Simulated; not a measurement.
# Ir4Sb12, r2SCAN: a self-consistent calculation at fixed positions

Program: an electronic-structure code (development build), plane waves with its own PAW datasets. The cell is strained, with displaced atoms. It was generated, and needn't be a real material.

## Input

Lengths are in Å, energies in eV and positions fractional. Keys for the starting density, mixing and convergence are left out.

```yaml
crystal:
  lattice:
    - [-4.636665, 4.618626, 4.644329]
    - [4.662539, -4.647507, 4.699084]
    - [4.64162, 4.652462, -4.67321]
  atoms:
    - { symbol: Ir, position: [0.496135, 0.513848, 0.51615] }
    - { symbol: Ir, position: [0.007623, 0.972658, 0.490233] }
    - { symbol: Ir, position: [0.500311, 0.015596, 0.002681] }
    - { symbol: Ir, position: [0.001831, 0.500595, 0.987207] }
    - { symbol: Sb, position: [0.525782, 0.184275, 0.346139] }
    - { symbol: Sb, position: [0.793133, 0.158728, 0.66575] }
    - { symbol: Sb, position: [0.502135, 0.843957, 0.693106] }
    - { symbol: Sb, position: [0.191506, 0.848393, 0.346394] }
    - { symbol: Sb, position: [0.352391, 0.486969, 0.157546] }
    - { symbol: Sb, position: [0.665745, 0.839013, 0.157743] }
    - { symbol: Sb, position: [0.66611, 0.515, 0.816591] }
    - { symbol: Sb, position: [0.358606, 0.188298, 0.868768] }
    - { symbol: Sb, position: [0.140081, 0.327243, 0.475395] }
    - { symbol: Sb, position: [0.144871, 0.629513, 0.797354] }
    - { symbol: Sb, position: [0.834684, 0.624354, 0.476002] }
    - { symbol: Sb, position: [0.829571, 0.328572, 0.16076] }
kpoints:
  mp_grid: { grid: [3, 3, 3], shift: [0.5, 0.0, 0.5] }
magnetization:
  spin_polarized: false
scf:
  occupations: { method: fermi_dirac }
  lower_state_search: "off"
hamiltonian:
  pseudopotentials: { kind: paw }
  xc: r2scan
basis:
  ecutwfc: 500
```

## Result

- Free energy: -125786.9311 eV per cell, -7861.6832 eV per atom (its zero depends on the PAW datasets)
- Energy extrapolated to zero smearing: -125786.9243 eV per cell
- Valence electrons: 248
- k-points at the start of the run: 14
- Spin: not polarised

Electrons near each atom are the smooth valence density's integral over a sphere (radii in Å: Ir 1.40, Sb 1.40). The spheres may overlap, only waves up to 11 Å⁻¹ are summed, and the values aren't ionic charges.

| Atom | Electrons |
|---|---|
| Ir 1 | 16.41 |
| Ir 2 | 16.11 |
| Ir 3 | 16.58 |
| Ir 4 | 16.24 |
| Sb 5 | 13.22 |
| Sb 6 | 13.15 |
| Sb 7 | 13.30 |
| Sb 8 | 13.20 |
| Sb 9 | 13.16 |
| Sb 10 | 13.14 |
| Sb 11 | 13.30 |
| Sb 12 | 13.31 |
| Sb 13 | 13.14 |
| Sb 14 | 13.20 |
| Sb 15 | 13.19 |
| Sb 16 | 13.26 |

Long-wave Fourier components of the smooth valence density, as the integral over the cell of the density times exp(-iG·r), in electrons:

| h k l | d, Å | Re | Im |
|---|---|---|---|
| 0 1 0 | 6.611 | -17.8 | -4.13 |
| 0 1 -1 | 6.601 | -4.64 | -0.38 |
| 1 0 -1 | 6.574 | -16.2 | 3.67 |
| 0 0 1 | 6.571 | -12.6 | 0.74 |
| 1 -1 0 | 6.564 | -19.7 | -4.12 |
| 1 0 0 | 6.561 | -17.8 | 5.71 |
| 1 1 -1 | 4.672 | -52.9 | 7.82 |
| 1 -1 -1 | 4.652 | -41.2 | 9.47 |
| 1 -1 1 | 4.636 | -45.1 | -1.38 |
| 0 2 -1 | 3.821 | -20.1 | -7.47 |
| 1 -2 0 | 3.808 | -11.7 | -5.89 |
| 1 1 -2 | 3.808 | -16.7 | 10.5 |
| 1 1 0 | 3.807 | -12.2 | 3.65 |
| 0 1 1 | 3.803 | -11.4 | -9.44 |

This state isn't known to be the ground state.
